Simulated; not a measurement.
# In6, a composed functional: a self-consistent calculation at fixed positions

Program: an electronic-structure code (development build), plane waves with its own PAW datasets. The cell is a slab in vacuum. It was generated, and needn't be a real material.

## Input

Lengths are in Å, energies in eV and positions fractional. Keys for the starting density, mixing and convergence are left out.

```yaml
crystal:
  lattice:
    - [3.527483, 0.0, 0.0]
    - [1.677775, -3.013158, 0.0]
    - [0.0, 0.0, 25.355027]
  atoms:
    - { symbol: In, position: [0.069614, 0.204622, 0.050904] }
    - { symbol: In, position: [0.506726, 0.528346, 0.18713] }
    - { symbol: In, position: [0.914622, 0.814975, 0.294598] }
    - { symbol: In, position: [0.325346, 0.233817, 0.399176] }
    - { symbol: In, position: [0.691733, 0.477865, 0.510683] }
    - { symbol: In, position: [0.897347, 0.978063, 0.633004] }
kpoints:
  mp_grid: { grid: [6, 6, 1], shift: [0.5, 0.0, 0.0] }
magnetization:
  spin_polarized: false
scf:
  occupations: { method: fermi_dirac, width: 0.0218 }
  lower_state_search: "off"
hamiltonian:
  pseudopotentials: { kind: paw }
  xc: { exchange: r2scan, correlation: pbe }
basis:
  ecutwfc: 500
```

## Result

- Free energy: -33667.0438 eV per cell, -5611.1740 eV per atom (its zero depends on the PAW datasets)
- Energy extrapolated to zero smearing: -33667.0429 eV per cell
- Valence electrons: 78
- k-points at the start of the run: 18
- Spin: not polarised

Electrons near each atom are the smooth valence density's integral over a sphere (radii in Å: In 1.40). The spheres may overlap, only waves up to 11 Å⁻¹ are summed, and the values aren't ionic charges.

| Atom | Electrons |
|---|---|
| In 1 | 11.22 |
| In 2 | 11.26 |
| In 3 | 11.31 |
| In 4 | 11.29 |
| In 5 | 11.27 |
| In 6 | 11.24 |

Long-wave Fourier components of the smooth valence density, as its integral over the cell times exp(-iG·r), in electrons:

| h k l | d, Å | Re | Im |
|---|---|---|---|
| 0 0 1 | 25.355 | -18.2 | -25.5 |
| 0 0 2 | 12.678 | 5.52 | -11.9 |
| 0 0 3 | 8.452 | 6.46 | 0.85 |
| 0 0 4 | 6.339 | -1.41 | -3.98 |
| 0 0 5 | 5.071 | 4.90 | -13.3 |
| 0 0 6 | 4.226 | 8.74 | -6.62 |
| 0 0 7 | 3.622 | -13.9 | -9.64 |
| 0 0 8 | 3.169 | -2.59 | -25.2 |
| 1 0 0 | 3.082 | 5.69 | 6.02 |
| 1 0 1 | 3.059 | -1.61 | -3.78 |
| 1 0 -1 | 3.059 | 8.08 | -13.7 |
| 0 1 0 | 3.013 | -1.59 | -6.46 |
| 1 1 0 | 3.006 | 7.16 | -0.10 |
| 1 0 2 | 2.995 | 9.05 | -5.63 |

This state isn't known to be the ground state.
